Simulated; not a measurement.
# KDyS2, LDA with spin-orbit coupling: a self-consistent calculation at fixed positions

Program: an electronic-structure code (development build), plane waves with its own PAW datasets. The cell is a known structure type with other elements put in, then strained and with its atoms displaced. It was generated, and needn't be a real material.

## Input

Lengths are in Å, energies in eV and positions fractional. Keys for the starting density, mixing and convergence are left out.

```yaml
crystal:
  lattice:
    - [2.048208, 3.541938, 0.003389]
    - [-2.045238, 3.540223, 0.001951]
    - [0.001556, -2.355257, 7.240506]
  atoms:
    - { symbol: K, position: [0.017261, 0.999983, 0.013983] }
    - { symbol: Dy, position: [0.534317, 0.4828, 0.50859], spin: 5, spin_axis: [0.0002, -0.30933, 0.95095] }
    - { symbol: S, position: [0.225782, 0.193343, 0.689553] }
    - { symbol: S, position: [0.749475, 0.797327, 0.270903] }
kpoints:
  mp_grid: { grid: [5, 5, 3], shift: [0.0, 0.5, 0.0] }
magnetization:
  noncollinear: true
  spin_orbit: true
scf:
  occupations: { method: fermi_dirac, width: 0.1114 }
hamiltonian:
  pseudopotentials: { kind: paw_fr }
  xc: lda
basis:
  ecutwfc: 420
```

## Result

- Free energy: -13644.6864 eV per cell, -3411.1716 eV per atom (its zero depends on the PAW datasets)
- Energy extrapolated to zero smearing: -13644.5385 eV per cell
- Valence electrons: 41
- k-points at the start of the run: 75
- Spin: spinor wavefunctions
- Total spin moment of the cell: about (-3.9, 1.9, 2.3) μB

Electrons near each atom are the smooth valence density's integral over a sphere (radii in Å: K 1.40, Dy 1.40, S 1.32). The spheres may overlap, only waves up to 11 Å⁻¹ are summed, and the values aren't ionic charges. The spin moments are the program's own, under a smooth weight round each atom that overlaps its neighbours', so an atom can show some of a neighbour's spin and they needn't add up to the total.

| Atom | Electrons | Spin moment (x, y, z), μB |
|---|---|---|
| K 1 | 7.88 | 0.00, 0.00, 0.00 |
| Dy 2 | 17.74 | -3.63, 1.74, 2.16 |
| S 3 | 5.37 | -0.04, 0.02, 0.02 |
| S 4 | 5.28 | -0.04, 0.02, 0.03 |

Long-wave Fourier components of the smooth valence density, as the integral over the cell of the density times exp(-iG·r), in electrons:

| h k l | d, Å | Re | Im |
|---|---|---|---|
| 0 0 1 | 7.242 | -12.8 | -0.11 |
| 0 0 2 | 3.621 | 13.8 | -4.06 |
| 1 0 0 | 3.500 | -7.27 | 2.38 |
| 0 1 0 | 3.497 | -5.78 | -1.43 |
| 1 1 -1 | 3.494 | -9.05 | 0.65 |
| 1 0 -1 | 3.369 | 12.6 | -2.02 |
| 1 1 0 | 3.368 | 13.1 | -2.70 |
| 0 1 -1 | 3.368 | 12.5 | 3.29 |
| 1 0 1 | 2.971 | 21.8 | -3.25 |
| 0 1 1 | 2.968 | 21.7 | 0.92 |
| 1 1 -2 | 2.964 | 22.6 | -0.41 |
| 1 1 1 | 2.747 | -4.37 | 1.64 |
| 0 1 -2 | 2.746 | -6.08 | -1.92 |
| 1 0 -2 | 2.745 | -5.17 | 1.26 |

This state isn't known to be the ground state. An open f shell has many self-consistent states, and a run often ends in a higher one.
